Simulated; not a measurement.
# Zn2Ge2Li4Rb3F3, r2SCAN: a self-consistent calculation at fixed positions

Program: an electronic-structure code (development build), plane waves with its own PAW datasets. The cell is a stack of two films. It was generated, and needn't be a real material.

## Input

Lengths are in Å, energies in eV and positions fractional. Keys for the starting density, mixing and convergence are left out.

```yaml
crystal:
  lattice:
    - [4.123218, -0.000966, -0.000534]
    - [0.000966, -4.125599, 0.001904]
    - [-0.00196, -0.006993, 15.142947]
  atoms:
    - { symbol: Zn, position: [0.784239, 0.07597, 0.150361] }
    - { symbol: Zn, position: [0.285272, 0.584337, 0.357791] }
    - { symbol: Ge, position: [0.771906, 0.587456, 0.051954] }
    - { symbol: Ge, position: [0.287147, 0.085513, 0.253252] }
    - { symbol: Li, position: [0.257863, 0.075771, 0.050085] }
    - { symbol: Li, position: [0.771818, 0.581287, 0.252465] }
    - { symbol: Li, position: [0.260632, 0.574698, 0.156017] }
    - { symbol: Li, position: [0.776789, 0.09812, 0.356621] }
    - { symbol: Rb, position: [0.087367, 0.474948, 0.516659] }
    - { symbol: Rb, position: [0.61872, 0.981475, 0.69613] }
    - { symbol: Rb, position: [0.14059, 0.495286, 0.872013] }
    - { symbol: F, position: [0.614454, 0.997811, 0.509979] }
    - { symbol: F, position: [0.107299, 0.493918, 0.693782] }
    - { symbol: F, position: [0.598459, 0.998144, 0.871491] }
kpoints:
  mp_grid: { grid: [5, 4, 2], shift: [0.5, 0.0, 0.5] }
magnetization:
  spin_polarized: false
scf:
  occupations: { method: fermi_dirac }
  lower_state_search: "off"
hamiltonian:
  pseudopotentials: { kind: paw }
  xc: r2scan
basis:
  ecutwfc: 500
```

## Result

- Free energy: -28348.5152 eV per cell, -2024.8939 eV per atom (its zero depends on the PAW datasets)
- Energy extrapolated to zero smearing: -28348.4620 eV per cell
- Valence electrons: 112
- k-points at the start of the run: 20
- Spin: not polarised

Electrons near each atom are the smooth valence density's integral over a sphere (radii in Å: Zn 1.40, Ge 1.40, Li 1.40, Rb 1.40, F 0.96). The spheres may overlap, only waves up to 11 Å⁻¹ are summed, and the values aren't ionic charges.

| Atom | Electrons |
|---|---|
| Zn 1 | 11.56 |
| Zn 2 | 11.29 |
| Ge 3 | 12.93 |
| Ge 4 | 13.15 |
| Li 5 | 2.68 |
| Li 6 | 2.99 |
| Li 7 | 3.11 |
| Li 8 | 2.79 |
| Rb 9 | 7.53 |
| Rb 10 | 7.49 |
| Rb 11 | 7.51 |
| F 12 | 6.69 |
| F 13 | 6.71 |
| F 14 | 6.70 |

Long-wave Fourier components of the smooth valence density, as its integral over the cell times exp(-iG·r), in electrons:

| h k l | d, Å | Re | Im |
|---|---|---|---|
| 0 0 1 | 15.143 | 4.84 | -18.1 |
| 0 0 2 | 7.572 | -8.29 | -5.59 |
| 0 0 3 | 5.048 | -3.02 | -1.44 |
| 0 1 0 | 4.126 | 0.68 | -0.04 |
| 1 0 0 | 4.123 | -1.41 | 0.69 |
| 0 1 1 | 3.981 | -2.66 | -4.76 |
| 0 1 -1 | 3.980 | 3.87 | 6.74 |
| 1 0 -1 | 3.979 | 7.21 | 14.5 |
| 1 0 1 | 3.978 | -2.79 | 17.3 |
| 0 0 4 | 3.786 | -1.72 | -4.72 |
| 0 1 2 | 3.624 | -15.6 | 1.95 |
| 1 0 -2 | 3.622 | -17.0 | 23.3 |
| 0 1 -2 | 3.621 | -8.74 | 13.0 |
| 1 0 2 | 3.621 | 21.4 | 9.00 |

This state isn't known to be the ground state.
